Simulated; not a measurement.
# Ni5Sc, BLYP: a self-consistent calculation at fixed positions

Program: an electronic-structure code (development build), plane waves with its own PAW datasets. The cell is a crystal's, with a point defect. It was generated, and needn't be a real material.

## Input

Lengths are in Å, energies in eV and positions fractional. Keys for the starting density, mixing and convergence are left out.

```yaml
crystal:
  lattice:
    - [4.559717, -0.063297, 0.103217]
    - [-2.334675, 4.086371, -0.041035]
    - [0.085545, 0.010119, 3.940886]
  atoms:
    - { symbol: Ni, position: [0.454229, 0.988614, 0.494946] }
    - { symbol: Ni, position: [0.504769, 0.503759, 0.465082] }
    - { symbol: Ni, position: [0.003609, 0.458381, 0.477453] }
    - { symbol: Ni, position: [0.95814, 0.971764, 0.004295] }
    - { symbol: Ni, position: [0.331947, 0.680213, 0.990935] }
    - { symbol: Sc, position: [0.658632, 0.308101, 0.975513] }
kpoints:
  mp_grid: { grid: [5, 5, 5], shift: [0.0, 0.5, 0.0] }
magnetization:
  spin_polarized: false
scf:
  occupations: { method: fermi_dirac, width: 0.0434 }
  lower_state_search: "off"
hamiltonian:
  pseudopotentials: { kind: paw }
  xc: blyp
basis:
  ecutwfc: 420
```

## Result

- Free energy: -31381.7989 eV per cell, -5230.2998 eV per atom (its zero depends on the PAW datasets)
- Energy extrapolated to zero smearing: -31381.7771 eV per cell
- Valence electrons: 101
- k-points at the start of the run: 63
- Spin: not polarised

Electrons near each atom are the smooth valence density's integral over a sphere (radii in Å: Ni 1.38, Sc 1.40). The spheres may overlap, only waves up to 11 Å⁻¹ are summed, and the values aren't ionic charges.

| Atom | Electrons |
|---|---|
| Ni 1 | 18.13 |
| Ni 2 | 18.10 |
| Ni 3 | 18.21 |
| Ni 4 | 17.45 |
| Ni 5 | 18.10 |
| Sc 6 | 10.36 |

Long-wave Fourier components of the smooth valence density, as the integral over the cell of the density times exp(-iG·r), in electrons:

| h k l | d, Å | Re | Im |
|---|---|---|---|
| 0 1 0 | 4.053 | -9.05 | 6.66 |
| 1 -1 0 | 4.019 | -12.6 | 8.30 |
| 0 0 1 | 3.938 | -7.01 | -4.29 |
| 1 0 0 | 3.925 | -11.6 | -6.88 |
| 1 -1 1 | 2.865 | 15.2 | 4.32 |
| 1 0 1 | 2.839 | 15.4 | 0.82 |
| 0 1 1 | 2.833 | 17.5 | 14.2 |
| 0 1 -1 | 2.816 | 17.7 | 7.61 |
| 1 -1 -1 | 2.763 | 13.8 | 8.33 |
| 1 0 -1 | 2.724 | 15.3 | 0.33 |
| 1 -2 0 | 2.353 | 14.9 | -8.34 |
| 1 1 0 | 2.296 | 16.4 | -2.32 |
| 2 -1 0 | 2.278 | 14.8 | 14.4 |
| 1 -2 1 | 2.036 | 36.1 | 9.28 |

This state isn't known to be the ground state. Spin polarisation was switched off, and a magnetic state may lie much lower.
